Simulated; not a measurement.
# K2BiAlF6, PBE: a self-consistent calculation at fixed positions

Program: an electronic-structure code (development build), plane waves with its own PAW datasets. The cell is a known structure type with other elements put in, at an estimated volume. It was generated, and needn't be a real material.

## Input

Lengths are in Å, energies in eV and positions fractional. Keys for the starting density, mixing and convergence are left out.

```yaml
crystal:
  lattice:
    - [0.0, 4.148166, 4.148166]
    - [4.148166, 0.0, 4.148166]
    - [4.148166, 4.148166, 0.0]
  atoms:
    - { symbol: K, position: [0.25, 0.25, 0.25] }
    - { symbol: K, position: [0.75, 0.75, 0.75] }
    - { symbol: Bi, position: [0.5, 0.5, 0.5] }
    - { symbol: Al, position: [0.0, 0.0, 0.0] }
    - { symbol: F, position: [0.7775, 0.2225, 0.2225] }
    - { symbol: F, position: [0.2225, 0.7775, 0.2225] }
    - { symbol: F, position: [0.2225, 0.7775, 0.7775] }
    - { symbol: F, position: [0.7775, 0.2225, 0.7775] }
    - { symbol: F, position: [0.2225, 0.2225, 0.7775] }
    - { symbol: F, position: [0.7775, 0.7775, 0.2225] }
kpoints:
  mp_grid: { grid: [4, 4, 4], shift: [0.0, 0.0, 0.0] }
magnetization:
  spin_polarized: false
scf:
  occupations: { method: fermi_dirac }
  lower_state_search: "off"
hamiltonian:
  pseudopotentials: { kind: paw }
  xc: pbe
basis:
  ecutwfc: 420
```

## Result

- Free energy: -20866.1957 eV per cell, -2086.6196 eV per atom (its zero depends on the PAW datasets)
- Energy extrapolated to zero smearing: -20866.1332 eV per cell
- Valence electrons: 78
- k-points at the start of the run: 8
- Spin: not polarised

Electrons near each atom are the smooth valence density's integral over a sphere (radii in Å: K 1.40, Bi 1.40, Al 1.40, F 0.96). The spheres may overlap, only waves up to 11 Å⁻¹ are summed, and the values aren't ionic charges.

| Atom | Electrons |
|---|---|
| K 1 | 7.86 |
| K 2 | 7.86 |
| Bi 3 | 12.88 |
| Al 4 | 4.18 |
| F 5 | 6.77 |
| F 6 | 6.77 |
| F 7 | 6.77 |
| F 8 | 6.77 |
| F 9 | 6.77 |
| F 10 | 6.77 |

Long-wave Fourier components of the smooth valence density, as its integral over the cell times exp(-iG·r), in electrons:

| h k l | d, Å | Re | Im |
|---|---|---|---|
| 0 0 1 | 4.790 | -3.23 | 0.00 |
| 0 1 0 | 4.790 | -3.23 | 0.00 |
| 1 0 0 | 4.790 | -3.23 | 0.00 |
| 1 1 1 | 4.790 | -3.23 | 0.00 |
| 0 1 1 | 4.148 | 11.9 | 0.00 |
| 1 0 1 | 4.148 | 11.9 | 0.00 |
| 1 1 0 | 4.148 | 11.9 | 0.00 |
| 0 1 -1 | 2.933 | 8.39 | 0.00 |
| 1 0 -1 | 2.933 | 8.39 | 0.00 |
| 1 1 2 | 2.933 | 8.39 | 0.00 |
| 1 2 1 | 2.933 | 8.39 | 0.00 |
| 1 -1 0 | 2.933 | 8.39 | 0.00 |
| 2 1 1 | 2.933 | 8.39 | 0.00 |
| 0 1 2 | 2.501 | -7.72 | 0.00 |

This state isn't known to be the ground state.
